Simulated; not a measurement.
# PtH2, PBE: a self-consistent calculation at fixed positions

Program: an electronic-structure code (development build), plane waves with its own PAW datasets. The system is an isolated atom, molecule or cluster in a periodic box.

## Input

Lengths are in Å, energies in eV and positions fractional. Keys for the starting density, mixing and convergence are left out.

```yaml
crystal:
  lattice:
    - [13.4664, 0.0, 0.0]
    - [0.0, 13.4664, 0.0]
    - [0.0, 0.0, 13.4664]
  atoms:
    - { symbol: Pt, position: [0.5, 0.5, 0.5] }
    - { symbol: H, position: [0.603528852, 0.5, 0.571821125] }
    - { symbol: H, position: [0.396471148, 0.5, 0.571821125] }
kpoints:
  mp_grid: { grid: [1, 1, 1], shift: [0.0, 0.0, 0.0] }
magnetization:
  spin_polarized: false
scf:
  occupations: { method: fermi_dirac }
  lower_state_search: "off"
hamiltonian:
  pseudopotentials: { kind: paw }
  xc: pbe
basis:
  ecutwfc: 420
```

## Result

- Free energy: -12551.3071 eV per cell, -4183.7690 eV per atom (its zero depends on the PAW datasets)
- Energy extrapolated to zero smearing: -12551.3045 eV per cell
- Valence electrons: 20
- k-points at the start of the run: 1
- Spin: not polarised

Electrons near each atom are the smooth valence density's integral over a sphere (radii in Å: Pt 1.40, H 0.66). The spheres may overlap, only waves up to 11 Å⁻¹ are summed, and the values aren't ionic charges.

| Atom | Electrons |
|---|---|
| Pt 1 | 16.81 |
| H 2 | 0.60 |
| H 3 | 0.60 |

Long-wave Fourier components of the smooth valence density, as its integral over the cell times exp(-iG·r), in electrons:

| h k l | d, Å | Re | Im |
|---|---|---|---|
| 0 0 1 | 13.466 | -19.3 | 0.94 |
| 0 1 0 | 13.466 | -19.4 | 0.00 |
| 1 0 0 | 13.466 | -19.1 | 0.00 |
| 0 1 1 | 9.522 | 18.7 | -0.92 |
| 0 1 -1 | 9.522 | 18.7 | 0.92 |
| 1 0 1 | 9.522 | 18.4 | -0.76 |
| 1 0 -1 | 9.522 | 18.4 | 0.76 |
| 1 1 0 | 9.522 | 18.5 | 0.00 |
| 1 -1 0 | 9.522 | 18.5 | 0.00 |
| 1 1 1 | 7.775 | -17.9 | 0.74 |
| 1 1 -1 | 7.775 | -17.9 | -0.74 |
| 1 -1 1 | 7.775 | -17.9 | 0.74 |
| 1 -1 -1 | 7.775 | -17.9 | -0.74 |
| 0 0 2 | 6.733 | 17.3 | -1.59 |

This state isn't known to be the ground state.
